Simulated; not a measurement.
# Cs2Tm2Cd2Te6, PBE: a self-consistent calculation at fixed positions

Program: an electronic-structure code (development build), plane waves with its own PAW datasets. The cell is a slab in vacuum. It was generated, and needn't be a real material.

## Input

Lengths are in Å, energies in eV and positions fractional. Keys for the starting density, mixing and convergence are left out.

```yaml
crystal:
  lattice:
    - [8.800217, 0.0, 0.0]
    - [1.154069, -12.606745, 0.0]
    - [0.0, 0.0, 20.52943884]
  atoms:
    - { symbol: Cs, position: [0.599983, 0.360238, 0.58596043] }
    - { symbol: Cs, position: [0.617947, 0.849906, 0.57722441] }
    - { symbol: Tm, position: [0.147114, 0.61065, 0.58364365] }
    - { symbol: Tm, position: [0.026342, 0.048698, 0.48354311] }
    - { symbol: Cd, position: [0.914542, 0.789263, 0.43796626] }
    - { symbol: Cd, position: [0.145976, 0.310608, 0.51533995] }
    - { symbol: Te, position: [0.813082, 0.614309, 0.50547651] }
    - { symbol: Te, position: [0.306632, 0.139404, 0.54836157] }
    - { symbol: Te, position: [0.272168, 0.496772, 0.46149462] }
    - { symbol: Te, position: [0.77227, 0.961456, 0.41403957] }
    - { symbol: Te, position: [0.197511, 0.834572, 0.51899015] }
    - { symbol: Te, position: [0.863827, 0.266791, 0.44408293] }
kpoints:
  mp_grid: { grid: [2, 2, 1], shift: [0.0, 0.5, 0.0] }
magnetization:
  spin_polarized: false
scf:
  occupations: { method: fermi_dirac }
  lower_state_search: "off"
hamiltonian:
  pseudopotentials: { kind: paw }
  xc: pbe
efield:
  axis: 3
  dipole_correction: true
basis:
  ecutwfc: 420
```

## Result

- Free energy: -95557.9194 eV per cell, -7963.1599 eV per atom (its zero depends on the PAW datasets)
- Energy extrapolated to zero smearing: -95557.4233 eV per cell
- Valence electrons: 200
- k-points at the start of the run: 2
- Spin: not polarised

Electrons near each atom are the smooth valence density's integral over a sphere (radii in Å: Cs 1.40, Tm 1.40, Cd 1.40, Te 1.40). The spheres may overlap, only waves up to 11 Å⁻¹ are summed, and the values aren't ionic charges.

| Atom | Electrons |
|---|---|
| Cs 1 | 6.67 |
| Cs 2 | 6.68 |
| Tm 3 | 20.78 |
| Tm 4 | 20.77 |
| Cd 5 | 18.79 |
| Cd 6 | 18.73 |
| Te 7 | 14.05 |
| Te 8 | 14.16 |
| Te 9 | 14.02 |
| Te 10 | 14.19 |
| Te 11 | 14.11 |
| Te 12 | 14.03 |

Long-wave Fourier components of the smooth valence density, as its integral over the cell times exp(-iG·r), in electrons:

| h k l | d, Å | Re | Im |
|---|---|---|---|
| 0 0 1 | 20.529 | -186 | 1.42 |
| 0 1 0 | 12.607 | 5.37 | 8.20 |
| 0 1 1 | 10.743 | -5.77 | -19.3 |
| 0 1 -1 | 10.743 | -4.54 | 7.28 |
| 0 0 2 | 10.265 | 148 | -1.23 |
| 1 0 0 | 8.764 | 65.3 | -19.6 |
| 1 0 1 | 8.060 | -40.6 | 9.76 |
| 1 0 -1 | 8.060 | -84.7 | 31.6 |
| 0 1 2 | 7.960 | 5.44 | 21.8 |
| 0 1 -2 | 7.960 | 3.89 | -21.5 |
| 1 1 0 | 7.524 | -5.91 | 28.5 |
| 1 1 1 | 7.065 | 10.4 | -29.4 |
| 1 1 -1 | 7.065 | 0.87 | -15.8 |
| 1 -1 0 | 6.907 | 22.1 | 8.88 |

This state isn't known to be the ground state.
